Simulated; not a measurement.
# Ag2P2K4, PBE: a self-consistent calculation at fixed positions

Program: an electronic-structure code (development build), plane waves with its own PAW datasets. The cell is a known structure type with other elements put in, at an estimated volume. It was generated, and needn't be a real material.

## Input

Lengths are in Å, energies in eV and positions fractional. Keys for the starting density, mixing and convergence are left out.

```yaml
crystal:
  lattice:
    - [4.956453, 3.745067, 0.0]
    - [4.956453, -3.745067, 0.0]
    - [0.0, 0.0, -6.247349]
  atoms:
    - { symbol: Ag, position: [0.5, 0.5, 0.0] }
    - { symbol: Ag, position: [0.5, 0.5, 0.5] }
    - { symbol: P, position: [0.25211, 0.74789, 0.75] }
    - { symbol: P, position: [0.74789, 0.25211, 0.25] }
    - { symbol: K, position: [0.68271, 0.97299, 0.75] }
    - { symbol: K, position: [0.31729, 0.02701, 0.25] }
    - { symbol: K, position: [0.97299, 0.68271, 0.25] }
    - { symbol: K, position: [0.02701, 0.31729, 0.75] }
kpoints:
  mp_grid: { grid: [3, 3, 3], shift: [0.5, 0.5, 0.0] }
magnetization:
  spin_polarized: false
scf:
  occupations: { method: methfessel_paxton, width: 0.1996 }
  lower_state_search: "off"
hamiltonian:
  pseudopotentials: { kind: paw }
  xc: pbe
basis:
  ecutwfc: 420
```

## Result

- Free energy: -22846.4978 eV per cell, -2855.8122 eV per atom (its zero depends on the PAW datasets)
- Energy extrapolated to zero smearing: -22846.4978 eV per cell
- Valence electrons: 84
- k-points at the start of the run: 8
- Spin: not polarised

Electrons near each atom are the smooth valence density's integral over a sphere (radii in Å: Ag 1.40, P 1.39, K 1.40). The spheres may overlap, only waves up to 11 Å⁻¹ are summed, and the values aren't ionic charges.

| Atom | Electrons |
|---|---|
| Ag 1 | 18.16 |
| Ag 2 | 18.16 |
| P 3 | 4.46 |
| P 4 | 4.46 |
| K 5 | 7.84 |
| K 6 | 7.84 |
| K 7 | 7.84 |
| K 8 | 7.84 |

Long-wave Fourier components of the smooth valence density, as its integral over the cell times exp(-iG·r), in electrons:

| h k l | d, Å | Re | Im |
|---|---|---|---|
| 1 0 0 | 5.976 | -25.5 | 0.00 |
| 0 1 0 | 5.976 | -25.5 | 0.00 |
| 1 1 0 | 4.957 | 24.3 | 0.00 |
| 0 1 1 | 4.318 | 3.09 | 0.00 |
| 0 1 -1 | 4.318 | -3.09 | 0.00 |
| 1 0 1 | 4.318 | -3.09 | 0.00 |
| 1 0 -1 | 4.318 | 3.09 | 0.00 |
| 1 -1 0 | 3.745 | 17.3 | 0.00 |
| 1 -1 1 | 3.212 | -20.7 | 0.00 |
| 1 -1 -1 | 3.212 | 20.7 | 0.00 |
| 0 0 2 | 3.124 | 1.08 | 0.00 |
| 1 2 0 | 3.023 | -37.7 | 0.00 |
| 2 1 0 | 3.023 | -37.7 | 0.00 |
| 2 0 0 | 2.988 | 24.5 | 0.00 |

This state isn't known to be the ground state.
